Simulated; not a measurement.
# Bi4C10Ge2, r2SCAN: a self-consistent calculation at fixed positions

Program: an electronic-structure code (development build), plane waves with its own PAW datasets. The cell is a known structure type with other elements put in, at an estimated volume, with no exact symmetry. It was generated, and needn't be a real material.

## Input

Lengths are in Å, energies in eV and positions fractional. Keys for the starting density, mixing and convergence are left out.

```yaml
crystal:
  lattice:
    - [-0.04663543, 5.57860955, 0.07304466]
    - [7.93110686, -2.85581106, -0.14385618]
    - [0.07366118, -0.0714885, -5.23310692]
  atoms:
    - { symbol: Bi, position: [0.390782, 0.327284, 0.746193] }
    - { symbol: Bi, position: [0.604174, 0.66586, 0.251396] }
    - { symbol: Bi, position: [0.062407, 0.660399, 0.747244] }
    - { symbol: Bi, position: [0.938032, 0.3312, 0.254624] }
    - { symbol: C, position: [0.570941, 0.000851, 0.457917] }
    - { symbol: C, position: [0.425606, 0.999432, 0.973026] }
    - { symbol: C, position: [0.267333, 0.188689, 0.327021] }
    - { symbol: C, position: [0.734337, 0.809004, 0.824041] }
    - { symbol: C, position: [0.066958, 0.805325, 0.332066] }
    - { symbol: C, position: [0.946029, 0.199016, 0.827937] }
    - { symbol: Ge, position: [0.682398, 0.000573, 0.789136] }
    - { symbol: Ge, position: [0.306205, 0.992221, 0.294083] }
    - { symbol: C, position: [0.732579, 0.509314, 0.534191] }
    - { symbol: C, position: [0.269389, 0.501346, 0.034686] }
    - { symbol: C, position: [0.235663, 0.496004, 0.5174] }
    - { symbol: C, position: [0.774027, 0.511084, 0.027554] }
kpoints:
  mp_grid: { grid: [4, 3, 4], shift: [0.5, 0.0, 0.0] }
magnetization:
  spin_polarized: false
scf:
  occupations: { method: gaussian, width: 0.1042 }
  lower_state_search: "off"
hamiltonian:
  pseudopotentials: { kind: paw }
  xc: r2scan
basis:
  ecutwfc: 500
```

## Result

- Free energy: -60720.3169 eV per cell, -3795.0198 eV per atom (its zero depends on the PAW datasets)
- Energy extrapolated to zero smearing: -60720.2829 eV per cell
- Valence electrons: 128
- k-points at the start of the run: 24
- Spin: not polarised

Electrons near each atom are the smooth valence density's integral over a sphere (radii in Å: Bi 1.40, C 1.06, Ge 1.40). The spheres may overlap, only waves up to 11 Å⁻¹ are summed, and the values aren't ionic charges.

| Atom | Electrons |
|---|---|
| Bi 1 | 12.95 |
| Bi 2 | 13.01 |
| Bi 3 | 13.01 |
| Bi 4 | 12.96 |
| C 5 | 3.97 |
| C 6 | 3.86 |
| C 7 | 3.62 |
| C 8 | 3.62 |
| C 9 | 3.74 |
| C 10 | 3.58 |
| Ge 11 | 14.83 |
| Ge 12 | 15.23 |
| C 13 | 3.66 |
| C 14 | 3.59 |
| C 15 | 3.63 |
| C 16 | 3.59 |

Long-wave Fourier components of the smooth valence density, as its integral over the cell times exp(-iG·r), in electrons:

| h k l | d, Å | Re | Im |
|---|---|---|---|
| 0 1 0 | 7.905 | -2.74 | 0.35 |
| 1 -1 0 | 5.286 | -6.77 | 0.14 |
| 1 0 0 | 5.232 | -6.27 | -0.98 |
| 0 0 1 | 5.230 | -1.41 | -0.39 |
| 0 1 1 | 4.418 | 0.97 | -0.10 |
| 0 1 -1 | 4.308 | -0.82 | 0.23 |
| 0 2 0 | 3.952 | 10.5 | -0.55 |
| 1 -2 0 | 3.861 | -20.8 | 0.13 |
| 1 1 0 | 3.800 | -21.0 | -0.83 |
| 1 -1 -1 | 3.783 | 6.42 | 6.59 |
| 1 0 -1 | 3.729 | 6.54 | 6.55 |
| 1 0 1 | 3.670 | -6.81 | 6.06 |
| 1 -1 1 | 3.656 | -6.53 | 6.18 |
| 0 2 1 | 3.196 | 1.17 | -0.83 |

This state isn't known to be the ground state.
